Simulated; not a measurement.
# Ag2S5Ta2, r2SCAN: a self-consistent calculation at fixed positions

Program: an electronic-structure code (development build), plane waves with its own PAW datasets. The cell is a crystal's, with a point defect. It was generated, and needn't be a real material.

## Input

Lengths are in Å, energies in eV and positions fractional. Keys for the starting density, mixing and convergence are left out.

```yaml
crystal:
  lattice:
    - [3.362974, 0.006437, -0.004191]
    - [1.66808, -6.948356, -0.006759]
    - [0.009622, -0.00514, -7.617423]
  atoms:
    - { symbol: Ag, position: [0.997205, 0.008523, 0.746199] }
    - { symbol: Ag, position: [0.012016, 0.993662, 0.256364] }
    - { symbol: S, position: [0.901082, 0.204039, 0.014188] }
    - { symbol: S, position: [0.660471, 0.649171, 0.825809] }
    - { symbol: S, position: [0.304068, 0.350911, 0.344342] }
    - { symbol: Ta, position: [0.262109, 0.472096, 0.023455] }
    - { symbol: Ta, position: [0.721992, 0.517139, 0.514898] }
    - { symbol: S, position: [0.658292, 0.669864, 0.184998] }
    - { symbol: S, position: [0.339909, 0.331265, 0.684939] }
kpoints:
  mp_grid: { grid: [6, 3, 3], shift: [0.5, 0.5, 0.5] }
magnetization:
  spin_polarized: false
scf:
  occupations: { method: fermi_dirac, width: 0.029 }
  lower_state_search: "off"
hamiltonian:
  pseudopotentials: { kind: paw }
  xc: r2scan
total_charge: 1
basis:
  ecutwfc: 500
```

## Result

- Free energy: -39640.4024 eV per cell, -4404.4892 eV per atom (its zero depends on the PAW datasets)
- Energy extrapolated to zero smearing: -39640.3946 eV per cell
- Valence electrons: 93
- k-points at the start of the run: 27
- Spin: not polarised

Electrons near each atom are the smooth valence density's integral over a sphere (radii in Å: Ag 1.40, S 1.32, Ta 1.40). The spheres may overlap, only waves up to 11 Å⁻¹ are summed, and the values aren't ionic charges.

| Atom | Electrons |
|---|---|
| Ag 1 | 17.84 |
| Ag 2 | 17.90 |
| S 3 | 5.51 |
| S 4 | 5.39 |
| S 5 | 5.52 |
| Ta 6 | 11.11 |
| Ta 7 | 11.12 |
| S 8 | 5.42 |
| S 9 | 5.43 |

Long-wave Fourier components of the smooth valence density, as its integral over the cell times exp(-iG·r), in electrons:

| h k l | d, Å | Re | Im |
|---|---|---|---|
| 0 0 1 | 7.617 | 3.62 | -0.76 |
| 0 1 0 | 6.952 | 3.17 | -5.97 |
| 0 1 1 | 5.138 | 2.51 | 0.04 |
| 0 1 -1 | 5.131 | -1.03 | -0.39 |
| 0 0 2 | 3.809 | -18.1 | -3.04 |
| 0 2 0 | 3.476 | 34.2 | -1.12 |
| 0 1 2 | 3.342 | -36.8 | -1.12 |
| 0 1 -2 | 3.338 | -35.7 | -6.48 |
| 1 0 0 | 3.272 | 21.6 | 0.55 |
| 1 1 0 | 3.266 | 23.3 | -3.10 |
| 0 2 1 | 3.164 | -0.61 | -2.61 |
| 0 2 -1 | 3.160 | -6.60 | -2.32 |
| 1 0 1 | 3.008 | -0.77 | -7.70 |
| 1 1 1 | 3.005 | 1.70 | 7.38 |

This state isn't known to be the ground state.
